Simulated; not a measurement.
# NGeCa3, r2SCAN: a self-consistent calculation at fixed positions

Program: an electronic-structure code (development build), plane waves with its own PAW datasets. The cell is strained, with displaced atoms. It was generated, and needn't be a real material.

## Input

Lengths are in Å, energies in eV and positions fractional. Keys for the starting density, mixing and convergence are left out.

```yaml
crystal:
  lattice:
    - [4.751524, 0.012383, 0.061664]
    - [0.012383, 4.808829, 0.010104]
    - [0.061664, 0.010104, 4.65347]
  atoms:
    - { symbol: "N", position: [0.470081, 0.513032, 0.488192] }
    - { symbol: Ge, position: [0.015846, 0.005474, 0.99286] }
    - { symbol: Ca, position: [0.055062, 0.513835, 0.500709] }
    - { symbol: Ca, position: [0.505138, 0.981078, 0.496318] }
    - { symbol: Ca, position: [0.458079, 0.498435, 0.030834] }
kpoints:
  mp_grid: { grid: [4, 4, 4], shift: [0.0, 0.0, 0.0] }
magnetization:
  spin_polarized: false
scf:
  occupations: { method: gaussian, width: 0.1837 }
  lower_state_search: "off"
hamiltonian:
  pseudopotentials: { kind: paw }
  xc: r2scan
basis:
  ecutwfc: 500
```

## Result

- Free energy: -10155.9534 eV per cell, -2031.1907 eV per atom (its zero depends on the PAW datasets)
- Energy extrapolated to zero smearing: -10155.9333 eV per cell
- Valence electrons: 49
- k-points at the start of the run: 36
- Spin: not polarised

Electrons near each atom are the smooth valence density's integral over a sphere (radii in Å: N 1.02, Ge 1.40, Ca 1.40). The spheres may overlap, only waves up to 11 Å⁻¹ are summed, and the values aren't ionic charges.

| Atom | Electrons |
|---|---|
| N 1 | 4.96 |
| Ge 2 | 12.83 |
| Ca 3 | 8.86 |
| Ca 4 | 8.57 |
| Ca 5 | 8.70 |

Long-wave Fourier components of the smooth valence density, as its integral over the cell times exp(-iG·r), in electrons:

| h k l | d, Å | Re | Im |
|---|---|---|---|
| 0 1 0 | 4.809 | -0.28 | 1.46 |
| 1 0 0 | 4.750 | -0.33 | -6.37 |
| 0 0 1 | 4.652 | -0.33 | -1.40 |
| 1 1 0 | 3.388 | 8.45 | 2.75 |
| 1 -1 0 | 3.371 | 8.08 | 4.44 |
| 1 0 1 | 3.368 | 8.39 | 2.10 |
| 0 1 1 | 3.351 | 8.35 | -0.23 |
| 0 1 -1 | 3.337 | 8.24 | -3.76 |
| 1 0 -1 | 3.281 | 8.86 | -2.00 |
| 1 1 1 | 2.767 | 21.0 | -2.65 |
| 1 -1 1 | 2.750 | 21.4 | -3.03 |
| 1 1 -1 | 2.711 | 20.1 | -1.21 |
| 1 -1 -1 | 2.709 | 20.5 | -1.59 |
| 0 2 0 | 2.404 | 24.6 | -0.72 |

This state isn't known to be the ground state.
